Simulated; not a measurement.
# O6Sr2Te, LDA: a self-consistent calculation at fixed positions

Program: an electronic-structure code (development build), plane waves with its own PAW datasets. The cell is a crystal's, with a point defect. It was generated, and needn't be a real material.

## Input

Lengths are in Å, energies in eV and positions fractional. Keys for the starting density, mixing and convergence are left out.

```yaml
crystal:
  lattice:
    - [-0.003986, 5.528112, 0.007642]
    - [5.342602, -0.003986, 0.003168]
    - [2.666838, 2.756106, -4.196682]
  atoms:
    - { symbol: O, position: [0.202779, 0.275514, 0.033779] }
    - { symbol: O, position: [0.329948, 0.804392, 0.978099] }
    - { symbol: O, position: [0.769106, 0.71556, 0.01385] }
    - { symbol: O, position: [0.701228, 0.198164, 0.996172] }
    - { symbol: O, position: [0.306085, 0.280836, 0.443029] }
    - { symbol: O, position: [0.759402, 0.717065, 0.51765] }
    - { symbol: Sr, position: [0.735786, 0.216176, 0.508243] }
    - { symbol: Sr, position: [0.270287, 0.756543, 0.470126] }
    - { symbol: Te, position: [0.484343, 0.501851, 0.0197] }
kpoints:
  mp_grid: { grid: [4, 4, 4], shift: [0.5, 0.0, 0.5] }
magnetization:
  spin_polarized: false
scf:
  occupations: { method: gaussian, width: 0.2575 }
  lower_state_search: "off"
hamiltonian:
  pseudopotentials: { kind: paw }
  xc: lda
basis:
  ecutwfc: 420
```

## Result

- Free energy: -17046.1021 eV per cell, -1894.0113 eV per atom (its zero depends on the PAW datasets)
- Energy extrapolated to zero smearing: -17045.9511 eV per cell
- Valence electrons: 72
- k-points at the start of the run: 32
- Spin: not polarised

Electrons near each atom are the smooth valence density's integral over a sphere (radii in Å: O 0.95, Sr 1.40, Te 1.40). The spheres may overlap, only waves up to 11 Å⁻¹ are summed, and the values aren't ionic charges.

| Atom | Electrons |
|---|---|
| O 1 | 5.59 |
| O 2 | 5.74 |
| O 3 | 5.56 |
| O 4 | 5.50 |
| O 5 | 5.76 |
| O 6 | 5.49 |
| Sr 7 | 8.10 |
| Sr 8 | 8.05 |
| Te 9 | 15.77 |

Long-wave Fourier components of the smooth valence density, as its integral over the cell times exp(-iG·r), in electrons:

| h k l | d, Å | Re | Im |
|---|---|---|---|
| 1 0 0 | 4.625 | -17.0 | -0.28 |
| 1 0 1 | 4.613 | -15.2 | 0.30 |
| 0 1 0 | 4.511 | -10.8 | 0.16 |
| 0 1 1 | 4.506 | -11.9 | 2.15 |
| 0 0 1 | 4.202 | 9.41 | -4.25 |
| 1 -1 0 | 3.845 | 8.22 | 1.77 |
| 1 1 1 | 3.839 | 7.07 | -2.67 |
| 1 1 0 | 2.838 | 7.04 | 1.22 |
| 1 -1 -1 | 2.838 | 8.18 | 6.40 |
| 1 -1 1 | 2.835 | 8.56 | -0.35 |
| 1 1 2 | 2.830 | 7.19 | 1.86 |
| 2 0 1 | 2.764 | 11.1 | -1.02 |
| 0 2 1 | 2.671 | 9.87 | 2.07 |
| 1 0 -1 | 2.502 | -4.59 | -1.76 |

This state isn't known to be the ground state.
